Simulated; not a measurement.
# WCu2S4, PBE: a self-consistent calculation at fixed positions

Program: an electronic-structure code (development build), plane waves with its own PAW datasets. The cell is a slab in vacuum. It was generated, and needn't be a real material.

## Input

Lengths are in Å, energies in eV and positions fractional. Keys for the starting density, mixing and convergence are left out.

```yaml
crystal:
  lattice:
    - [5.418556, 0.0, 0.0]
    - [-0.001596, -5.419421, 0.0]
    - [0.0, 0.0, 20.92260166]
  atoms:
    - { symbol: W, position: [0.449588, 0.446007, 0.59269771] }
    - { symbol: Cu, position: [0.939959, 0.433153, 0.5905673] }
    - { symbol: Cu, position: [0.420996, 0.925592, 0.59374077] }
    - { symbol: S, position: [0.680197, 0.673135, 0.53444892] }
    - { symbol: S, position: [0.178802, 0.719165, 0.40625923] }
    - { symbol: S, position: [0.205543, 0.197026, 0.53156868] }
    - { symbol: S, position: [0.703993, 0.173543, 0.41001258] }
kpoints:
  mp_grid: { grid: [4, 4, 1], shift: [0.5, 0.5, 0.0] }
magnetization:
  spin_polarized: false
scf:
  occupations: { method: cold, width: 0.141 }
hamiltonian:
  pseudopotentials: { kind: paw }
  xc: pbe
efield:
  axis: 3
  dipole_correction: true
  amplitude: -0.076
basis:
  ecutwfc: 420
```

## Result

- Free energy: -27233.9886 eV per cell, -3890.5698 eV per atom (its zero depends on the PAW datasets)
- Energy extrapolated to zero smearing: -27233.9945 eV per cell
- Valence electrons: 76
- k-points at the start of the run: 8
- Spin: not polarised

Electrons near each atom are the smooth valence density's integral over a sphere (radii in Å: W 1.40, Cu 1.40, S 1.32). The spheres may overlap, only waves up to 11 Å⁻¹ are summed, and the values aren't ionic charges.

| Atom | Electrons |
|---|---|
| W 1 | 12.56 |
| Cu 2 | 18.54 |
| Cu 3 | 18.50 |
| S 4 | 5.51 |
| S 5 | 4.70 |
| S 6 | 5.35 |
| S 7 | 4.70 |

Long-wave Fourier components of the smooth valence density, as its integral over the cell times exp(-iG·r), in electrons:

| h k l | d, Å | Re | Im |
|---|---|---|---|
| 0 0 1 | 20.923 | -64.5 | 24.1 |
| 0 0 2 | 10.461 | 34.7 | -40.1 |
| 0 0 3 | 6.974 | 1.40 | 43.2 |
| 0 1 0 | 5.419 | -10.2 | -2.78 |
| 1 0 0 | 5.419 | -9.72 | -5.32 |
| 0 1 1 | 5.246 | 10.4 | -3.92 |
| 0 1 -1 | 5.246 | 6.93 | 8.90 |
| 1 0 1 | 5.245 | 11.0 | -1.74 |
| 1 0 -1 | 5.245 | 4.92 | 10.4 |
| 0 0 4 | 5.231 | -30.8 | -33.3 |
| 0 1 2 | 4.812 | -7.51 | 8.84 |
| 0 1 -2 | 4.812 | -1.83 | -12.2 |
| 1 0 2 | 4.811 | -8.40 | 7.78 |
| 1 0 -2 | 4.811 | 1.41 | -11.4 |

This state isn't known to be the ground state.
